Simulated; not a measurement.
# Ho2Cs2Se6Zn2, PBE: a self-consistent calculation at fixed positions

Program: an electronic-structure code (development build), plane waves with its own PAW datasets. The cell is strained, with displaced atoms. It was generated, and needn't be a real material.

## Input

Lengths are in Å, energies in eV and positions fractional. Keys for the starting density, mixing and convergence are left out.

```yaml
crystal:
  lattice:
    - [4.063112, 0.018261, -0.022372]
    - [1.996573, -7.832134, 0.010034]
    - [0.059065, 0.029245, -10.747457]
  atoms:
    - { symbol: Ho, position: [0.003458, 0.007696, 0.006251] }
    - { symbol: Ho, position: [0.002284, 0.00891, 0.496006] }
    - { symbol: Cs, position: [0.737525, 0.507472, 0.748835] }
    - { symbol: Cs, position: [0.252949, 0.481779, 0.240893] }
    - { symbol: Se, position: [0.384617, 0.241083, 0.940945] }
    - { symbol: Se, position: [0.642273, 0.756397, 0.442767] }
    - { symbol: Se, position: [0.615202, 0.763439, 0.055535] }
    - { symbol: Se, position: [0.395888, 0.250915, 0.561347] }
    - { symbol: Se, position: [0.057544, 0.904555, 0.741557] }
    - { symbol: Se, position: [0.924466, 0.11507, 0.253898] }
    - { symbol: Zn, position: [0.456612, 0.073, 0.744365] }
    - { symbol: Zn, position: [0.55559, 0.922479, 0.25125] }
kpoints:
  mp_grid: { grid: [5, 3, 2], shift: [0.5, 0.5, 0.5] }
magnetization:
  spin_polarized: false
scf:
  occupations: { method: fermi_dirac }
  lower_state_search: "off"
hamiltonian:
  pseudopotentials: { kind: paw }
  xc: pbe
basis:
  ecutwfc: 420
```

## Result

- Free energy: -73443.4709 eV per cell, -6120.2892 eV per atom (its zero depends on the PAW datasets)
- Energy extrapolated to zero smearing: -73442.7640 eV per cell
- Valence electrons: 180
- k-points at the start of the run: 15
- Spin: not polarised

Electrons near each atom are the smooth valence density's integral over a sphere (radii in Å: Ho 1.40, Cs 1.40, Se 1.40, Zn 1.40). The spheres may overlap, only waves up to 11 Å⁻¹ are summed, and the values aren't ionic charges.

| Atom | Electrons |
|---|---|
| Ho 1 | 18.92 |
| Ho 2 | 18.95 |
| Cs 3 | 6.69 |
| Cs 4 | 6.69 |
| Se 5 | 15.08 |
| Se 6 | 15.03 |
| Se 7 | 15.07 |
| Se 8 | 15.08 |
| Se 9 | 15.16 |
| Se 10 | 15.16 |
| Zn 11 | 11.46 |
| Zn 12 | 11.38 |

Long-wave Fourier components of the smooth valence density, as its integral over the cell times exp(-iG·r), in electrons:

| h k l | d, Å | Re | Im |
|---|---|---|---|
| 0 0 1 | 10.747 | -1.17 | -0.60 |
| 0 1 0 | 7.841 | 70.0 | -3.74 |
| 0 1 -1 | 6.350 | -12.0 | 0.36 |
| 0 1 1 | 6.318 | 11.6 | -0.40 |
| 0 0 2 | 5.373 | 16.3 | -2.74 |
| 0 1 -2 | 4.444 | 6.59 | 1.28 |
| 0 1 2 | 4.421 | 6.99 | -0.30 |
| 1 0 0 | 3.942 | -0.85 | 3.57 |
| 1 1 0 | 3.925 | 1.08 | 0.93 |
| 0 2 0 | 3.921 | 7.22 | -1.26 |
| 1 0 1 | 3.715 | 17.6 | -4.28 |
| 1 1 1 | 3.697 | -13.7 | -1.71 |
| 0 2 -1 | 3.689 | 5.66 | -2.08 |
| 1 0 -1 | 3.686 | -20.6 | -0.17 |

This state isn't known to be the ground state.
